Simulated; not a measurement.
# Ti2O2, LDA +U: a self-consistent calculation at fixed positions

Program: an electronic-structure code (development build), plane waves with its own PAW datasets. The cell is a known structure type with other elements put in, at an estimated volume. It was generated, and needn't be a real material.

## Input

Lengths are in Å, energies in eV and positions fractional. Keys for the starting density, mixing and convergence are left out.

```yaml
crystal:
  lattice:
    - [4.55135134, 2.27567567, 2.27567567]
    - [2.27567567, 4.55135134, 2.27567567]
    - [2.27567567, 2.27567567, 4.55135134]
  atoms:
    - { symbol: Ti, position: [0.0, 0.0, 0.0], spin: 2.0 }
    - { symbol: Ti, position: [0.5, 0.5, 0.5], spin: -2.0 }
    - { symbol: O, position: [0.25, 0.25, 0.25] }
    - { symbol: O, position: [0.75, 0.75, 0.75] }
kpoints:
  mp_grid: { grid: [7, 7, 7], shift: [0.5, 0.5, 0.5] }
magnetization:
  spin_polarized: true
scf:
  occupations: { method: fermi_dirac, width: 0.017 }
hamiltonian:
  pseudopotentials: { kind: paw }
  xc: lda
  hubbard:
    projectors: all-electron-ortho-atomic
    sites: [{ species: Ti, l: d, u_eff: 4.08 }]
basis:
  ecutwfc: 420
```

## Result

- Free energy: -6009.5651 eV per cell, -1502.3913 eV per atom (its zero depends on the PAW datasets)
- Energy extrapolated to zero smearing: -6009.5651 eV per cell
- Valence electrons: 36
- k-points at the start of the run: 172 (the crystal's symmetry wasn't imposed)
- Spin: collinear
- Total spin moment of the cell: about 0.0 μB

Electrons near each atom are the smooth valence density's integral over a sphere (radii in Å: Ti 1.40, O 0.95). The spheres may overlap, only waves up to 11 Å⁻¹ are summed, and the values aren't ionic charges. The spin moments are the program's own, from other spheres that don't overlap.

| Atom | Electrons | Spin moment, μB |
|---|---|---|
| Ti 1 | 10.91 | 1.38 |
| Ti 2 | 10.91 | -1.38 |
| O 3 | 5.68 | 0.00 |
| O 4 | 5.68 | 0.00 |

Long-wave Fourier components of the smooth valence density, as its integral over the cell times exp(-iG·r), in electrons:

| h k l | d, Å | Re | Im |
|---|---|---|---|
| 0 1 1 | 2.628 | 5.16 | 0.00 |
| 1 0 1 | 2.628 | 4.97 | 0.00 |
| 2 2 2 | 2.628 | 4.98 | 0.00 |
| 1 1 0 | 2.628 | 4.97 | 0.00 |
| 1 2 1 | 2.276 | 18.5 | 0.00 |
| 1 1 2 | 2.276 | 18.5 | 0.00 |
| 2 1 1 | 2.276 | 18.5 | 0.00 |
| 2 3 3 | 1.609 | 11.4 | 0.00 |
| 3 2 3 | 1.609 | 10.9 | 0.00 |
| 3 3 2 | 1.609 | 10.9 | 0.00 |
| 0 1 -1 | 1.609 | 10.9 | 0.00 |
| 1 -1 0 | 1.609 | 11.4 | 0.00 |
| 1 0 -1 | 1.609 | 11.4 | 0.00 |
| 3 3 4 | 1.372 | 2.13 | 0.00 |

This state isn't known to be the ground state.
